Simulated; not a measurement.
# Ba4Ga4H3Sn4, PBE: a self-consistent calculation at fixed positions

Program: an electronic-structure code (development build), plane waves with its own PAW datasets. The cell is a crystal's, with a point defect. It was generated, and needn't be a real material.

## Input

Lengths are in Å, energies in eV and positions fractional. Keys for the starting density, mixing and convergence are left out.

```yaml
crystal:
  lattice:
    - [6.827649, 4.014899, -0.008023]
    - [-4.610736, 8.131938, 0.070055]
    - [-0.025014, 0.03256, 5.249073]
  atoms:
    - { symbol: Ba, position: [0.978173, 0.008731, 0.000623] }
    - { symbol: Ba, position: [0.987702, 0.484791, 0.985435] }
    - { symbol: Ba, position: [0.509088, 0.255018, 0.018476] }
    - { symbol: Ba, position: [0.502523, 0.752445, 0.983424] }
    - { symbol: Ga, position: [0.35012, 0.500565, 0.550344] }
    - { symbol: Ga, position: [0.352127, 0.992728, 0.577026] }
    - { symbol: Ga, position: [0.823283, 0.247638, 0.554944] }
    - { symbol: Ga, position: [0.846675, 0.753508, 0.551493] }
    - { symbol: H, position: [0.321281, 0.510522, 0.874714] }
    - { symbol: H, position: [0.333795, 0.98751, 0.874469] }
    - { symbol: H, position: [0.830967, 0.736542, 0.88922] }
    - { symbol: Sn, position: [0.149007, 0.245632, 0.445897] }
    - { symbol: Sn, position: [0.157575, 0.754394, 0.431134] }
    - { symbol: Sn, position: [0.680174, 0.995814, 0.439046] }
    - { symbol: Sn, position: [0.65696, 0.484719, 0.450928] }
kpoints:
  mp_grid: { grid: [3, 2, 4], shift: [0.5, 0.5, 0.5] }
magnetization:
  spin_polarized: false
scf:
  occupations: { method: fermi_dirac }
  lower_state_search: "off"
hamiltonian:
  pseudopotentials: { kind: paw }
  xc: pbe
basis:
  ecutwfc: 420
```

## Result

- Free energy: -63081.5675 eV per cell, -4205.4378 eV per atom (its zero depends on the PAW datasets)
- Energy extrapolated to zero smearing: -63081.5247 eV per cell
- Valence electrons: 151
- k-points at the start of the run: 12
- Spin: not polarised

Electrons near each atom are the smooth valence density's integral over a sphere (radii in Å: Ba 1.40, Ga 1.40, H 0.66, Sn 1.40). The spheres may overlap, only waves up to 11 Å⁻¹ are summed, and the values aren't ionic charges.

| Atom | Electrons |
|---|---|
| Ba 1 | 7.38 |
| Ba 2 | 7.35 |
| Ba 3 | 7.37 |
| Ba 4 | 7.35 |
| Ga 5 | 12.08 |
| Ga 6 | 12.12 |
| Ga 7 | 12.07 |
| Ga 8 | 12.06 |
| H 9 | 0.65 |
| H 10 | 0.69 |
| H 11 | 0.65 |
| Sn 12 | 12.29 |
| Sn 13 | 12.32 |
| Sn 14 | 12.39 |
| Sn 15 | 12.41 |

Long-wave Fourier components of the smooth valence density, as the integral over the cell of the density times exp(-iG·r), in electrons:

| h k l | d, Å | Re | Im |
|---|---|---|---|
| 0 1 0 | 9.346 | 1.02 | -0.52 |
| 1 0 0 | 7.920 | -0.46 | 4.07 |
| 1 1 0 | 6.090 | 4.14 | 1.58 |
| 1 -1 0 | 5.996 | -0.16 | 0.85 |
| 0 0 1 | 5.249 | -56.3 | 2.13 |
| 0 2 0 | 4.673 | 0.47 | 4.68 |
| 0 1 1 | 4.606 | -1.28 | 0.67 |
| 0 1 -1 | 4.547 | 1.06 | 0.25 |
| 1 0 -1 | 4.380 | -1.17 | 0.56 |
| 1 0 1 | 4.371 | 0.60 | -3.79 |
| 1 2 0 | 4.053 | -26.2 | -3.76 |
| 1 -2 0 | 3.997 | -23.6 | -0.08 |
| 1 1 1 | 3.992 | -0.69 | -4.47 |
| 1 -1 -1 | 3.972 | -0.92 | 1.53 |

This state isn't known to be the ground state.
